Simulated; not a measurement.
# Y3Rh3Te2CuAg, r2SCAN: a self-consistent calculation at fixed positions

Program: an electronic-structure code (development build), plane waves with its own PAW datasets. The cell is a stack of two films. It was generated, and needn't be a real material.

## Input

Lengths are in Å, energies in eV and positions fractional. Keys for the starting density, mixing and convergence are left out.

```yaml
crystal:
  lattice:
    - [3.316637, -0.009099, 0.007948]
    - [-0.012363, 4.485813, 0.014056]
    - [0.035778, 0.046572, 14.974288]
  atoms:
    - { symbol: "Y", position: [0.543407, 0.881461, 0.102428] }
    - { symbol: "Y", position: [0.568926, 0.308126, 0.280587] }
    - { symbol: "Y", position: [0.556306, 0.859744, 0.461186] }
    - { symbol: Rh, position: [0.099121, 0.328047, 0.088224] }
    - { symbol: Rh, position: [0.058542, 0.875146, 0.278507] }
    - { symbol: Rh, position: [0.070563, 0.336088, 0.468665] }
    - { symbol: Te, position: [0.463442, 0.577401, 0.911787] }
    - { symbol: Cu, position: [0.450272, 0.068742, 0.805381] }
    - { symbol: Ag, position: [0.955903, 0.599458, 0.784117] }
    - { symbol: Te, position: [0.916448, 0.078643, 0.673224] }
kpoints:
  mp_grid: { grid: [5, 4, 2], shift: [0.0, 0.0, 0.5] }
magnetization:
  spin_polarized: false
scf:
  occupations: { method: fermi_dirac }
  lower_state_search: "off"
hamiltonian:
  pseudopotentials: { kind: paw }
  xc: r2scan
basis:
  ecutwfc: 500
```

## Result

- Free energy: -59052.1654 eV per cell, -5905.2165 eV per atom (its zero depends on the PAW datasets)
- Energy extrapolated to zero smearing: -59052.0915 eV per cell
- Valence electrons: 154
- k-points at the start of the run: 20
- Spin: not polarised

Electrons near each atom are the smooth valence density's integral over a sphere (radii in Å: Y 1.40, Rh 1.40, Te 1.40, Cu 1.40, Ag 1.40). The spheres may overlap, only waves up to 11 Å⁻¹ are summed, and the values aren't ionic charges.

| Atom | Electrons |
|---|---|
| Y 1 | 9.07 |
| Y 2 | 9.08 |
| Y 3 | 8.96 |
| Rh 4 | 16.30 |
| Rh 5 | 16.38 |
| Rh 6 | 16.26 |
| Te 7 | 14.29 |
| Cu 8 | 18.59 |
| Ag 9 | 18.37 |
| Te 10 | 14.19 |

Long-wave Fourier components of the smooth valence density, as its integral over the cell times exp(-iG·r), in electrons:

| h k l | d, Å | Re | Im |
|---|---|---|---|
| 0 0 1 | 14.974 | 7.41 | 10.1 |
| 0 0 2 | 7.487 | -22.7 | 16.4 |
| 0 0 3 | 4.991 | -23.1 | -26.4 |
| 0 1 0 | 4.486 | 6.29 | -8.48 |
| 0 1 1 | 4.304 | -13.2 | 5.53 |
| 0 1 -1 | 4.290 | -9.63 | 7.13 |
| 0 1 2 | 3.859 | -33.7 | -19.6 |
| 0 1 -2 | 3.837 | -7.25 | 0.95 |
| 0 0 4 | 3.744 | 15.1 | -19.0 |
| 0 1 3 | 3.347 | -5.19 | 0.70 |
| 0 1 -3 | 3.326 | 22.6 | 1.94 |
| 1 0 0 | 3.317 | 11.9 | -8.15 |
| 1 0 1 | 3.241 | -24.1 | -12.6 |
| 1 0 -1 | 3.235 | -9.59 | -0.13 |

This state isn't known to be the ground state.
